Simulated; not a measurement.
# Si4Ta4Ir4, r2SCAN: a self-consistent calculation at fixed positions

Program: an electronic-structure code (development build), plane waves with its own PAW datasets. The cell is strained, with displaced atoms. It was generated, and needn't be a real material.

## Input

Lengths are in Å, energies in eV and positions fractional. Keys for the starting density, mixing and convergence are left out.

```yaml
crystal:
  lattice:
    - [6.538508, 0.055755, -0.321249]
    - [0.033088, 3.826291, -0.112164]
    - [-0.365889, -0.215264, 7.485645]
  atoms:
    - { symbol: Si, position: [0.752683, 0.245448, 0.358428] }
    - { symbol: Si, position: [0.779138, 0.741611, 0.871566] }
    - { symbol: Si, position: [0.232277, 0.262255, 0.123174] }
    - { symbol: Si, position: [0.25897, 0.758299, 0.623118] }
    - { symbol: Ta, position: [0.973685, 0.253544, 0.667968] }
    - { symbol: Ta, position: [0.524551, 0.773286, 0.163562] }
    - { symbol: Ta, position: [0.468716, 0.264735, 0.829313] }
    - { symbol: Ta, position: [0.036768, 0.762325, 0.333559] }
    - { symbol: Ir, position: [0.365827, 0.274321, 0.436504] }
    - { symbol: Ir, position: [0.142132, 0.72056, 0.925222] }
    - { symbol: Ir, position: [0.859714, 0.235277, 0.067765] }
    - { symbol: Ir, position: [0.641451, 0.716392, 0.579391] }
kpoints:
  mp_grid: { grid: [3, 5, 3], shift: [0.5, 0.0, 0.0] }
magnetization:
  spin_polarized: false
scf:
  occupations: { method: fermi_dirac }
  lower_state_search: "off"
hamiltonian:
  pseudopotentials: { kind: paw }
  xc: r2scan
basis:
  ecutwfc: 500
```

## Result

- Free energy: -90136.7456 eV per cell, -7511.3955 eV per atom (its zero depends on the PAW datasets)
- Energy extrapolated to zero smearing: -90136.6973 eV per cell
- Valence electrons: 136
- k-points at the start of the run: 23
- Spin: not polarised

Electrons near each atom are the smooth valence density's integral over a sphere (radii in Å: Si 1.40, Ta 1.40, Ir 1.40). The spheres may overlap, only waves up to 11 Å⁻¹ are summed, and the values aren't ionic charges.

| Atom | Electrons |
|---|---|
| Si 1 | 3.96 |
| Si 2 | 4.26 |
| Si 3 | 4.07 |
| Si 4 | 4.09 |
| Ta 5 | 11.12 |
| Ta 6 | 11.06 |
| Ta 7 | 11.07 |
| Ta 8 | 11.13 |
| Ir 9 | 16.25 |
| Ir 10 | 16.36 |
| Ir 11 | 16.35 |
| Ir 12 | 16.27 |

Long-wave Fourier components of the smooth valence density, as the integral over the cell of the density times exp(-iG·r), in electrons:

| h k l | d, Å | Re | Im |
|---|---|---|---|
| 0 0 1 | 7.449 | 0.23 | 2.15 |
| 1 0 0 | 6.515 | 0.18 | -0.85 |
| 1 0 -1 | 5.158 | 13.4 | 0.87 |
| 1 0 1 | 4.684 | 12.9 | 0.23 |
| 0 1 0 | 3.821 | -4.67 | -0.34 |
| 0 0 2 | 3.725 | 13.0 | -1.18 |
| 0 1 -1 | 3.481 | 0.12 | 4.40 |
| 1 0 -2 | 3.378 | -25.8 | -2.06 |
| 0 1 1 | 3.324 | 4.81 | -3.66 |
| 1 1 0 | 3.315 | 2.71 | 2.14 |
| 1 -1 0 | 3.278 | 1.15 | 1.81 |
| 2 0 0 | 3.257 | 13.5 | 0.31 |
| 1 1 -1 | 3.146 | 18.5 | 2.59 |
| 1 0 2 | 3.106 | 24.3 | 0.90 |

This state isn't known to be the ground state.
